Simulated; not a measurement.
# Se6Cl2Ag2Sb4, PBE: a self-consistent calculation at fixed positions

Program: an electronic-structure code (development build), plane waves with its own PAW datasets. The cell is a known structure type with other elements put in, at an estimated volume. It was generated, and needn't be a real material.

## Input

Lengths are in Å, energies in eV and positions fractional. Keys for the starting density, mixing and convergence are left out.

```yaml
crystal:
  lattice:
    - [7.898076, 0.0, 0.0]
    - [0.0, 4.0677, 0.0]
    - [-2.699964, 0.0, 10.693673]
  atoms:
    - { symbol: Se, position: [0.04734, 0.25, 0.1522] }
    - { symbol: Se, position: [0.95266, 0.75, 0.8478] }
    - { symbol: Se, position: [0.20156, 0.25, 0.66381] }
    - { symbol: Se, position: [0.79844, 0.75, 0.33619] }
    - { symbol: Cl, position: [0.5955, 0.25, 0.8998] }
    - { symbol: Cl, position: [0.4045, 0.75, 0.1002] }
    - { symbol: Ag, position: [0.04709, 0.25, 0.41366] }
    - { symbol: Ag, position: [0.95291, 0.75, 0.58634] }
    - { symbol: Se, position: [0.69322, 0.25, 0.587] }
    - { symbol: Se, position: [0.30678, 0.75, 0.413] }
    - { symbol: Sb, position: [0.53023, 0.25, 0.3434] }
    - { symbol: Sb, position: [0.46977, 0.75, 0.6566] }
    - { symbol: Sb, position: [0.18924, 0.25, 0.93262] }
    - { symbol: Sb, position: [0.81076, 0.75, 0.06738] }
kpoints:
  mp_grid: { grid: [3, 5, 2], shift: [0.5, 0.0, 0.0] }
magnetization:
  spin_polarized: false
scf:
  occupations: { method: fermi_dirac }
  lower_state_search: "off"
hamiltonian:
  pseudopotentials: { kind: paw }
  xc: pbe
basis:
  ecutwfc: 420
```

## Result

- Free energy: -76096.9630 eV per cell, -5435.4974 eV per atom (its zero depends on the PAW datasets)
- Energy extrapolated to zero smearing: -76096.9506 eV per cell
- Valence electrons: 208
- k-points at the start of the run: 12
- Spin: not polarised

Electrons near each atom are the smooth valence density's integral over a sphere (radii in Å: Se 1.40, Cl 1.28, Ag 1.40, Sb 1.40). The spheres may overlap, only waves up to 11 Å⁻¹ are summed, and the values aren't ionic charges.

| Atom | Electrons |
|---|---|
| Se 1 | 14.95 |
| Se 2 | 14.95 |
| Se 3 | 14.96 |
| Se 4 | 14.96 |
| Cl 5 | 6.16 |
| Cl 6 | 6.16 |
| Ag 7 | 17.96 |
| Ag 8 | 17.96 |
| Se 9 | 14.97 |
| Se 10 | 14.97 |
| Sb 11 | 12.84 |
| Sb 12 | 12.84 |
| Sb 13 | 12.80 |
| Sb 14 | 12.80 |

Long-wave Fourier components of the smooth valence density, as its integral over the cell times exp(-iG·r), in electrons:

| h k l | d, Å | Re | Im |
|---|---|---|---|
| 0 0 1 | 10.694 | -34.9 | 0.00 |
| 1 0 0 | 7.658 | 34.0 | 0.00 |
| 1 0 -1 | 7.103 | -0.59 | 0.00 |
| 1 0 1 | 5.610 | 13.5 | 0.00 |
| 0 0 2 | 5.347 | 16.0 | 0.00 |
| 1 0 -2 | 4.995 | 2.66 | 0.00 |
| 1 0 2 | 3.953 | 14.7 | 0.00 |
| 2 0 -1 | 3.922 | -9.68 | 0.00 |
| 2 0 0 | 3.829 | 13.4 | 0.00 |
| 0 1 1 | 3.802 | -4.45 | 0.00 |
| 0 1 -1 | 3.802 | 4.45 | 0.00 |
| 1 1 0 | 3.592 | -25.6 | 0.00 |
| 1 -1 0 | 3.592 | 25.6 | 0.00 |
| 1 0 -3 | 3.585 | -11.1 | 0.00 |

This state isn't known to be the ground state.
